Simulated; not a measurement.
# Cu5Al5, a composed functional: a self-consistent calculation at fixed positions

Program: an electronic-structure code (development build), plane waves with its own PAW datasets. The cell is strained, with displaced atoms. It was generated, and needn't be a real material.

## Input

Lengths are in Å, energies in eV and positions fractional. Keys for the starting density, mixing and convergence are left out.

```yaml
crystal:
  lattice:
    - [0.022116, 4.138064, 0.004052]
    - [4.990728, -2.03898, 3.49771]
    - [5.017815, 2.092257, -3.505516]
  atoms:
    - { symbol: Cu, position: [0.040308, 0.993561, 0.988827] }
    - { symbol: Cu, position: [0.017102, 0.278398, 0.234353] }
    - { symbol: Cu, position: [0.968128, 0.756051, 0.766034] }
    - { symbol: Cu, position: [0.39251, 0.472959, 0.725882] }
    - { symbol: Cu, position: [0.592714, 0.519277, 0.21259] }
    - { symbol: Al, position: [0.998991, 0.458761, 0.534715] }
    - { symbol: Al, position: [0.705476, 0.829269, 0.453713] }
    - { symbol: Al, position: [0.364854, 0.135384, 0.506032] }
    - { symbol: Al, position: [0.36324, 0.774042, 0.917778] }
    - { symbol: Al, position: [0.509869, 0.284783, 0.976174] }
kpoints:
  mp_grid: { grid: [5, 3, 3], shift: [0.0, 0.5, 0.5] }
magnetization:
  spin_polarized: false
scf:
  occupations: { method: fermi_dirac }
  lower_state_search: "off"
hamiltonian:
  pseudopotentials: { kind: paw }
  xc: { exchange: rpw86, correlation: lda }
basis:
  ecutwfc: 420
```

## Result

- Free energy: -36231.5106 eV per cell, -3623.1511 eV per atom (its zero depends on the PAW datasets)
- Energy extrapolated to zero smearing: -36231.4637 eV per cell
- Valence electrons: 110
- k-points at the start of the run: 23
- Spin: not polarised

Electrons near each atom are the smooth valence density's integral over a sphere (radii in Å: Cu 1.40, Al 1.40). The spheres may overlap, only waves up to 11 Å⁻¹ are summed, and the values aren't ionic charges.

| Atom | Electrons |
|---|---|
| Cu 1 | 18.87 |
| Cu 2 | 18.98 |
| Cu 3 | 19.13 |
| Cu 4 | 19.13 |
| Cu 5 | 18.83 |
| Al 6 | 2.37 |
| Al 7 | 2.28 |
| Al 8 | 2.26 |
| Al 9 | 2.48 |
| Al 10 | 2.79 |

Long-wave Fourier components of the smooth valence density, as its integral over the cell times exp(-iG·r), in electrons:

| h k l | d, Å | Re | Im |
|---|---|---|---|
| 0 0 1 | 5.744 | 20.3 | 2.71 |
| 0 1 0 | 5.736 | -19.4 | -0.12 |
| 0 1 1 | 5.004 | -14.0 | 6.01 |
| 1 0 1 | 3.838 | 30.3 | 0.06 |
| 1 -1 0 | 3.810 | 45.4 | -4.16 |
| 1 0 0 | 3.566 | 19.2 | -4.17 |
| 1 -1 1 | 3.560 | 32.9 | -2.84 |
| 0 1 -1 | 3.504 | 40.2 | -2.47 |
| 0 1 2 | 3.014 | 36.9 | 14.8 |
| 0 2 1 | 3.010 | 7.51 | 0.26 |
| 1 1 1 | 2.916 | -31.0 | -4.90 |
| 1 0 2 | 2.914 | 7.32 | 6.60 |
| 1 -1 -1 | 2.893 | -0.53 | -11.9 |
| 1 -2 0 | 2.887 | -39.5 | -12.1 |

This state isn't known to be the ground state.
